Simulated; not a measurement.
# Mo, PBE: a self-consistent calculation at fixed positions

Program: an electronic-structure code (development build), plane waves with its own PAW datasets. The cell is a known structure type with other elements put in, at an estimated volume. It was generated, and needn't be a real material.

## Input

Lengths are in Å, energies in eV and positions fractional. Keys for the starting density, mixing and convergence are left out.

```yaml
crystal:
  lattice:
    - [-1.569598, 1.569598, 1.569598]
    - [1.569598, -1.569598, 1.569598]
    - [1.569598, 1.569598, -1.569598]
  atoms:
    - { symbol: Mo, position: [0.0, 0.0, 0.0] }
kpoints:
  mp_grid: { grid: [8, 8, 8], shift: [0.0, 0.0, 0.0] }
magnetization:
  spin_polarized: false
scf:
  occupations: { method: fermi_dirac, width: 0.0125 }
  lower_state_search: "off"
hamiltonian:
  pseudopotentials: { kind: paw }
  xc: pbe
basis:
  ecutwfc: 420
```

## Result

- Free energy: -4955.9927 eV per cell, -4955.9927 eV per atom (its zero depends on the PAW datasets)
- Energy extrapolated to zero smearing: -4955.9922 eV per cell
- Valence electrons: 14
- k-points at the start of the run: 29
- Spin: not polarised

Electrons near each atom are the smooth valence density's integral over a sphere (radii in Å: Mo 1.40). The spheres may overlap, only waves up to 11 Å⁻¹ are summed, and the values aren't ionic charges.

| Atom | Electrons |
|---|---|
| Mo 1 | 12.88 |

Long-wave Fourier components of the smooth valence density, as its integral over the cell times exp(-iG·r), in electrons:

| h k l | d, Å | Re | Im |
|---|---|---|---|
| 0 0 1 | 2.220 | 5.16 | 0.00 |
| 0 1 0 | 2.220 | 5.16 | 0.00 |
| 0 1 -1 | 2.220 | 5.16 | 0.00 |
| 1 0 0 | 2.220 | 5.16 | 0.00 |
| 1 0 -1 | 2.220 | 5.16 | 0.00 |
| 1 -1 0 | 2.220 | 5.16 | 0.00 |
| 1 1 -1 | 1.570 | 2.48 | 0.00 |
| 1 -1 1 | 1.570 | 2.48 | 0.00 |
| 1 -1 -1 | 1.570 | 2.48 | 0.00 |
| 0 1 1 | 1.282 | 1.27 | 0.00 |
| 0 1 -2 | 1.282 | 1.27 | 0.00 |
| 0 2 -1 | 1.282 | 1.27 | 0.00 |
| 1 0 1 | 1.282 | 1.27 | 0.00 |
| 1 0 -2 | 1.282 | 1.27 | 0.00 |

This state isn't known to be the ground state.
